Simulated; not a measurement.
# Cd3NbEuHg2, LDA: a self-consistent calculation at fixed positions

Program: an electronic-structure code (development build), plane waves with its own PAW datasets. The cell is a stack of two films. It was generated, and needn't be a real material.

## Input

Lengths are in Å, energies in eV and positions fractional. Keys for the starting density, mixing and convergence are left out.

```yaml
crystal:
  lattice:
    - [4.249424, -0.096845, 0.002312]
    - [0.112314, -4.588289, -0.116167]
    - [0.005443, 0.23582, 9.546814]
  atoms:
    - { symbol: Cd, position: [0.73196, 0.912824, 0.341166] }
    - { symbol: Cd, position: [0.231839, 0.77885, 0.098721] }
    - { symbol: Cd, position: [0.296255, 0.423629, 0.337098] }
    - { symbol: Nb, position: [0.758422, 0.327117, 0.154882] }
    - { symbol: Eu, position: [0.088938, 0.563282, 0.740248] }
    - { symbol: Hg, position: [0.514306, 0.135315, 0.86549] }
    - { symbol: Hg, position: [0.511684, 0.052795, 0.585689] }
kpoints:
  mp_grid: { grid: [4, 4, 2], shift: [0.0, 0.0, 0.5] }
magnetization:
  spin_polarized: false
scf:
  occupations: { method: fermi_dirac }
  lower_state_search: "off"
hamiltonian:
  pseudopotentials: { kind: paw }
  xc: lda
basis:
  ecutwfc: 420
```

## Result

- Free energy: -64398.0751 eV per cell, -9199.7250 eV per atom (its zero depends on the PAW datasets)
- Energy extrapolated to zero smearing: -64397.5237 eV per cell
- Valence electrons: 130
- k-points at the start of the run: 16
- Spin: not polarised

Electrons near each atom are the smooth valence density's integral over a sphere (radii in Å: Cd 1.40, Nb 1.40, Eu 1.40, Hg 1.40). The spheres may overlap, only waves up to 11 Å⁻¹ are summed, and the values aren't ionic charges.

| Atom | Electrons |
|---|---|
| Cd 1 | 18.94 |
| Cd 2 | 18.76 |
| Cd 3 | 18.88 |
| Nb 4 | 11.15 |
| Eu 5 | 14.69 |
| Hg 6 | 18.67 |
| Hg 7 | 18.70 |

Long-wave Fourier components of the smooth valence density, as its integral over the cell times exp(-iG·r), in electrons:

| h k l | d, Å | Re | Im |
|---|---|---|---|
| 0 0 1 | 9.538 | -2.60 | -13.8 |
| 0 0 2 | 4.769 | -19.9 | 5.56 |
| 0 1 0 | 4.580 | 12.1 | -3.62 |
| 1 0 0 | 4.246 | -24.9 | -10.3 |
| 0 1 -1 | 4.212 | -15.1 | -2.40 |
| 0 1 1 | 4.051 | 4.74 | 10.3 |
| 1 0 1 | 3.883 | 10.3 | -13.1 |
| 1 0 -1 | 3.875 | 4.26 | -3.08 |
| 0 1 -2 | 3.389 | 4.55 | 2.78 |
| 0 1 2 | 3.224 | 30.0 | 1.47 |
| 1 1 0 | 3.190 | -16.7 | 44.2 |
| 0 0 3 | 3.179 | 8.45 | -7.37 |
| 1 0 2 | 3.176 | -18.5 | -10.4 |
| 1 0 -2 | 3.167 | -1.92 | 8.26 |

This state isn't known to be the ground state.
